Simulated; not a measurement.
# Tb2Cd2, r2SCAN: a self-consistent calculation at fixed positions

Program: an electronic-structure code (development build), plane waves with its own PAW datasets. The cell is a known structure type with other elements put in, at an estimated volume. It was generated, and needn't be a real material.

## Input

Lengths are in Å, energies in eV and positions fractional. Keys for the starting density, mixing and convergence are left out.

```yaml
crystal:
  lattice:
    - [0.0, 3.04070672, 3.04070672]
    - [6.08141345, 0.0, 6.08141345]
    - [3.04070672, 3.04070672, 0.0]
  atoms:
    - { symbol: Tb, position: [0.0, 0.0, 0.0], spin: 6.0 }
    - { symbol: Tb, position: [0.0, 0.5, 0.0], spin: 6.0 }
    - { symbol: Cd, position: [0.5, 0.25, 0.5], spin: 0.0 }
    - { symbol: Cd, position: [0.5, 0.75, 0.5], spin: 0.0 }
kpoints:
  mp_grid: { grid: [5, 3, 5], shift: [0.5, 0.0, 0.5] }
magnetization:
  spin_polarized: true
scf:
  occupations: { method: fermi_dirac, width: 0.0212 }
hamiltonian:
  pseudopotentials: { kind: paw }
  xc: r2scan
basis:
  ecutwfc: 500
```

## Result

- Free energy: -36450.0008 eV per cell, -9112.5002 eV per atom (its zero depends on the PAW datasets)
- Energy extrapolated to zero smearing: -36449.9967 eV per cell
- Valence electrons: 78
- k-points at the start of the run: 38 (the crystal's symmetry wasn't imposed)
- Spin: collinear
- Total spin moment of the cell: about 13.1 μB

Electrons near each atom are the smooth valence density's integral over a sphere (radii in Å: Tb 1.40, Cd 1.40). The spheres may overlap, only waves up to 11 Å⁻¹ are summed, and the values aren't ionic charges. The spin moments are the program's own, from other spheres that don't overlap.

| Atom | Electrons | Spin moment, μB |
|---|---|---|
| Tb 1 | 16.64 | 6.12 |
| Tb 2 | 16.64 | 6.12 |
| Cd 3 | 18.92 | 0.06 |
| Cd 4 | 18.92 | 0.06 |

Long-wave Fourier components of the smooth valence density, as its integral over the cell times exp(-iG·r), in electrons:

| h k l | d, Å | Re | Im |
|---|---|---|---|
| 0 2 0 | 3.511 | -4.07 | 0.00 |
| 1 2 1 | 3.511 | -4.05 | 0.00 |
| 0 0 1 | 3.511 | -4.06 | 0.00 |
| 1 0 0 | 3.511 | -4.07 | 0.00 |
| 0 2 1 | 3.041 | 50.1 | 0.00 |
| 1 2 0 | 3.041 | 50.1 | 0.00 |
| 1 0 1 | 3.041 | 50.1 | 0.00 |
| 1 4 1 | 2.150 | 36.9 | 0.00 |
| 0 2 -1 | 2.150 | 36.9 | 0.00 |
| 1 -2 0 | 2.150 | 36.9 | 0.00 |
| 1 0 -1 | 2.150 | 36.9 | 0.00 |
| 1 2 2 | 2.150 | 36.9 | 0.00 |
| 2 2 1 | 2.150 | 36.9 | 0.00 |
| 0 4 1 | 1.834 | -2.83 | 0.00 |

This state isn't known to be the ground state. An open f shell has many self-consistent states, and a run often ends in a higher one.
